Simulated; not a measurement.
# Bi4Fe4O12, PBE +U: a self-consistent calculation at fixed positions

Program: an electronic-structure code (development build), plane waves with its own PAW datasets. The cell matches entry 4333972 of the Crystallography Open Database, at 0.986 times its volume per atom.

## Input

Lengths are in Å, energies in eV and positions fractional. Keys for the starting density, mixing and convergence are left out.

```yaml
crystal:
  lattice:
    - [8.32467078, 4.86654, 0.0]
    - [2.77482392, -4.86654, 0.0]
    - [2.77497319, 1.58307466, 4.53820641]
  atoms:
    - { symbol: Bi, position: [0.445315, 0.903455, 0.19567] }
    - { symbol: Bi, position: [0.945315, 0.403455, 0.19567] }
    - { symbol: Bi, position: [0.44555, 0.40335, 0.6957] }
    - { symbol: Bi, position: [0.94555, 0.90335, 0.6957] }
    - { symbol: Fe, position: [0.1677, 0.963, 0.9721] }
    - { symbol: Fe, position: [0.6677, 0.463, 0.9721] }
    - { symbol: Fe, position: [0.1649, 0.4616, 0.4757] }
    - { symbol: Fe, position: [0.6649, 0.9616, 0.4757] }
    - { symbol: O, position: [0.109, 0.701, 0.798] }
    - { symbol: O, position: [0.609, 0.201, 0.798] }
    - { symbol: O, position: [0.408, 0.015, 0.648] }
    - { symbol: O, position: [0.908, 0.515, 0.648] }
    - { symbol: O, position: [0.184, 0.281, 0.161] }
    - { symbol: O, position: [0.684, 0.781, 0.161] }
    - { symbol: O, position: [0.185, 0.785, 0.263] }
    - { symbol: O, position: [0.685, 0.285, 0.263] }
    - { symbol: O, position: [0.11, 0.222, 0.764] }
    - { symbol: O, position: [0.61, 0.722, 0.764] }
    - { symbol: O, position: [0.3985, 0.5135, 0.319] }
    - { symbol: O, position: [0.8985, 0.0135, 0.319] }
kpoints:
  mp_grid: { grid: [3, 3, 4], shift: [0.5, 0.5, 0.0] }
magnetization:
  spin_polarized: true
scf:
  occupations: { method: fermi_dirac }
hamiltonian:
  pseudopotentials: { kind: paw }
  xc: pbe
  hubbard:
    projectors: all-electron-ortho-atomic
    sites: [{ species: Fe, l: d, u_eff: 2.95 }]
basis:
  ecutwfc: 420
```

## Result

- Free energy: -74306.2839 eV per cell, -3715.3142 eV per atom (its zero depends on the PAW datasets)
- Energy extrapolated to zero smearing: -74306.2837 eV per cell
- Valence electrons: 196
- k-points at the start of the run: 19
- Spin: collinear
- Total spin moment of the cell: about 0.0 μB

Electrons near each atom are the smooth valence density's integral over a sphere (radii in Å: Bi 1.40, Fe 1.40, O 0.95). The spheres may overlap, only waves up to 11 Å⁻¹ are summed, and the values aren't ionic charges. The spin moments are the program's own, from other spheres that don't overlap.

| Atom | Electrons | Spin moment, μB |
|---|---|---|
| Bi 1 | 12.73 | 0.00 |
| Bi 2 | 12.73 | 0.00 |
| Bi 3 | 12.69 | 0.00 |
| Bi 4 | 12.69 | 0.00 |
| Fe 5 | 15.67 | -3.73 |
| Fe 6 | 15.67 | -3.73 |
| Fe 7 | 16.08 | 3.68 |
| Fe 8 | 16.08 | 3.68 |
| O 9 | 5.69 | -0.05 |
| O 10 | 5.69 | -0.05 |
| O 11 | 5.71 | -0.06 |
| O 12 | 5.71 | -0.06 |
| O 13 | 5.69 | 0.05 |
| O 14 | 5.69 | 0.05 |
| O 15 | 5.69 | -0.06 |
| O 16 | 5.69 | -0.06 |
| O 17 | 5.71 | 0.05 |
| O 18 | 5.71 | 0.05 |
| O 19 | 5.70 | 0.05 |
| O 20 | 5.70 | 0.05 |

Long-wave Fourier components of the smooth valence density, as its integral over the cell times exp(-iG·r), in electrons:

| h k l | d, Å | Re | Im |
|---|---|---|---|
| 1 -1 0 | 4.595 | -1.27 | 1.24 |
| 2 0 1 | 4.538 | 0.91 | 0.53 |
| 1 1 0 | 4.538 | -2.14 | 0.46 |
| 0 0 1 | 4.538 | -2.06 | 0.58 |
| 1 -1 1 | 3.943 | 32.9 | -15.3 |
| 1 1 1 | 3.942 | 7.37 | -36.3 |
| 2 0 0 | 3.942 | 2.55 | -34.9 |
| 3 -1 1 | 2.801 | -50.4 | 27.3 |
| 0 2 0 | 2.801 | 34.8 | 42.7 |
| 1 -1 -1 | 2.800 | -14.4 | -53.2 |
| 2 0 2 | 2.775 | -8.39 | -49.6 |
| 1 1 -1 | 2.775 | 30.4 | -42.7 |
| 3 1 1 | 2.775 | -48.6 | -19.0 |
| 2 -2 1 | 2.392 | 0.92 | -1.66 |

This state isn't known to be the ground state.
